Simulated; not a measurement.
# Br2Ba2O2Pd, r2SCAN: a self-consistent calculation at fixed positions

Program: an electronic-structure code (development build), plane waves with its own PAW datasets. The cell is a known structure type with other elements put in, at an estimated volume. It was generated, and needn't be a real material.

## Input

Lengths are in Å, energies in eV and positions fractional. Keys for the starting density, mixing and convergence are left out.

```yaml
crystal:
  lattice:
    - [0.0, 4.573087, 0.0]
    - [4.573087, 0.0, 0.0]
    - [2.286543, 2.286543, -7.757998]
  atoms:
    - { symbol: Br, position: [0.75, 0.25, 0.5] }
    - { symbol: Br, position: [0.25, 0.75, 0.5] }
    - { symbol: Ba, position: [0.3652, 0.3652, 0.2696] }
    - { symbol: Ba, position: [0.6348, 0.6348, 0.7304] }
    - { symbol: O, position: [0.5, 0.0, 0.0] }
    - { symbol: O, position: [0.0, 0.5, 0.0] }
    - { symbol: Pd, position: [0.0, 0.0, 0.0] }
kpoints:
  mp_grid: { grid: [4, 4, 3], shift: [0.0, 0.0, 0.5] }
magnetization:
  spin_polarized: false
scf:
  occupations: { method: fermi_dirac, width: 0.011 }
  lower_state_search: "off"
hamiltonian:
  pseudopotentials: { kind: paw }
  xc: r2scan
basis:
  ecutwfc: 500
```

## Result

- Free energy: -25642.5270 eV per cell, -3663.2181 eV per atom (its zero depends on the PAW datasets)
- Energy extrapolated to zero smearing: -25642.5249 eV per cell
- Valence electrons: 64
- k-points at the start of the run: 17
- Spin: not polarised

Electrons near each atom are the smooth valence density's integral over a sphere (radii in Å: Br 1.40, Ba 1.40, O 0.95, Pd 1.40). The spheres may overlap, only waves up to 11 Å⁻¹ are summed, and the values aren't ionic charges.

| Atom | Electrons |
|---|---|
| Br 1 | 6.38 |
| Br 2 | 6.38 |
| Ba 3 | 7.43 |
| Ba 4 | 7.43 |
| O 5 | 5.48 |
| O 6 | 5.48 |
| Pd 7 | 16.88 |

Long-wave Fourier components of the smooth valence density, as its integral over the cell times exp(-iG·r), in electrons:

| h k l | d, Å | Re | Im |
|---|---|---|---|
| 0 0 1 | 7.758 | 14.1 | 0.00 |
| 0 1 0 | 4.386 | 6.74 | 0.00 |
| 0 1 1 | 4.386 | 6.74 | 0.00 |
| 1 0 0 | 4.386 | 6.74 | 0.00 |
| 1 0 1 | 4.386 | 6.74 | 0.00 |
| 0 0 2 | 3.879 | 22.7 | 0.00 |
| 0 1 2 | 3.426 | 19.7 | 0.00 |
| 1 0 2 | 3.426 | 19.7 | 0.00 |
| 0 1 -1 | 3.426 | 19.7 | 0.00 |
| 1 0 -1 | 3.426 | 19.7 | 0.00 |
| 1 1 1 | 3.234 | 3.91 | 0.00 |
| 1 -1 0 | 3.234 | 3.91 | 0.00 |
| 1 1 0 | 2.985 | 7.54 | 0.00 |
| 1 1 2 | 2.985 | 7.54 | 0.00 |

This state isn't known to be the ground state.
